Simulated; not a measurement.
# Rh4Ti4, a composed functional: a self-consistent calculation at fixed positions

Program: an electronic-structure code (development build), plane waves with its own PAW datasets. The cell is disordered. It was generated, and needn't be a real material.

## Input

Lengths are in Å, energies in eV and positions fractional. Keys for the starting density, mixing and convergence are left out.

```yaml
crystal:
  lattice:
    - [5.404357, 0.276753, -0.211336]
    - [0.965852, 4.285736, -0.803285]
    - [-0.925356, 0.475089, 5.481377]
  atoms:
    - { symbol: Rh, position: [0.474041, 0.487738, 0.390759] }
    - { symbol: Rh, position: [0.132747, 0.169832, 0.176137] }
    - { symbol: Rh, position: [0.285275, 0.669708, 0.950072] }
    - { symbol: Rh, position: [0.863798, 0.925681, 0.719529] }
    - { symbol: Ti, position: [0.18334, 0.219033, 0.652994] }
    - { symbol: Ti, position: [0.562426, 0.077484, 0.034276] }
    - { symbol: Ti, position: [0.978759, 0.740565, 0.301497] }
    - { symbol: Ti, position: [0.756859, 0.488646, 0.888191] }
kpoints:
  mp_grid: { grid: [4, 4, 4], shift: [0.0, 0.5, 0.0] }
magnetization:
  spin_polarized: false
scf:
  occupations: { method: fermi_dirac, width: 0.035 }
  lower_state_search: "off"
hamiltonian:
  pseudopotentials: { kind: paw }
  xc: { exchange: r2scan, correlation: pbe }
basis:
  ecutwfc: 500
```

## Result

- Free energy: -35676.1605 eV per cell, -4459.5201 eV per atom (its zero depends on the PAW datasets)
- Energy extrapolated to zero smearing: -35676.1440 eV per cell
- Valence electrons: 116
- k-points at the start of the run: 32
- Spin: not polarised

Electrons near each atom are the smooth valence density's integral over a sphere (radii in Å: Rh 1.40, Ti 1.40). The spheres may overlap, only waves up to 11 Å⁻¹ are summed, and the values aren't ionic charges.

| Atom | Electrons |
|---|---|
| Rh 1 | 16.21 |
| Rh 2 | 16.69 |
| Rh 3 | 16.68 |
| Rh 4 | 16.59 |
| Ti 5 | 10.93 |
| Ti 6 | 11.29 |
| Ti 7 | 11.18 |
| Ti 8 | 11.28 |

Long-wave Fourier components of the smooth valence density, as its integral over the cell times exp(-iG·r), in electrons:

| h k l | d, Å | Re | Im |
|---|---|---|---|
| 0 0 1 | 5.449 | 15.0 | -0.49 |
| 1 0 0 | 5.134 | 6.77 | -10.2 |
| 0 1 0 | 4.284 | -1.26 | 0.23 |
| 1 0 -1 | 4.105 | 10.0 | -6.80 |
| 1 1 0 | 3.795 | 9.56 | 8.38 |
| 0 1 -1 | 3.509 | 9.18 | -3.35 |
| 1 1 -1 | 3.453 | 1.83 | -6.12 |
| 1 0 1 | 3.452 | -14.6 | 1.91 |
| 0 1 1 | 3.242 | -0.45 | 8.52 |
| 1 -1 0 | 2.943 | 22.2 | 1.11 |
| 1 1 1 | 2.859 | -3.33 | -5.52 |
| 0 0 2 | 2.724 | -5.56 | 5.53 |
| 1 -1 -1 | 2.637 | -15.8 | 3.54 |
| 1 0 -2 | 2.599 | -17.1 | 8.14 |

This state isn't known to be the ground state.
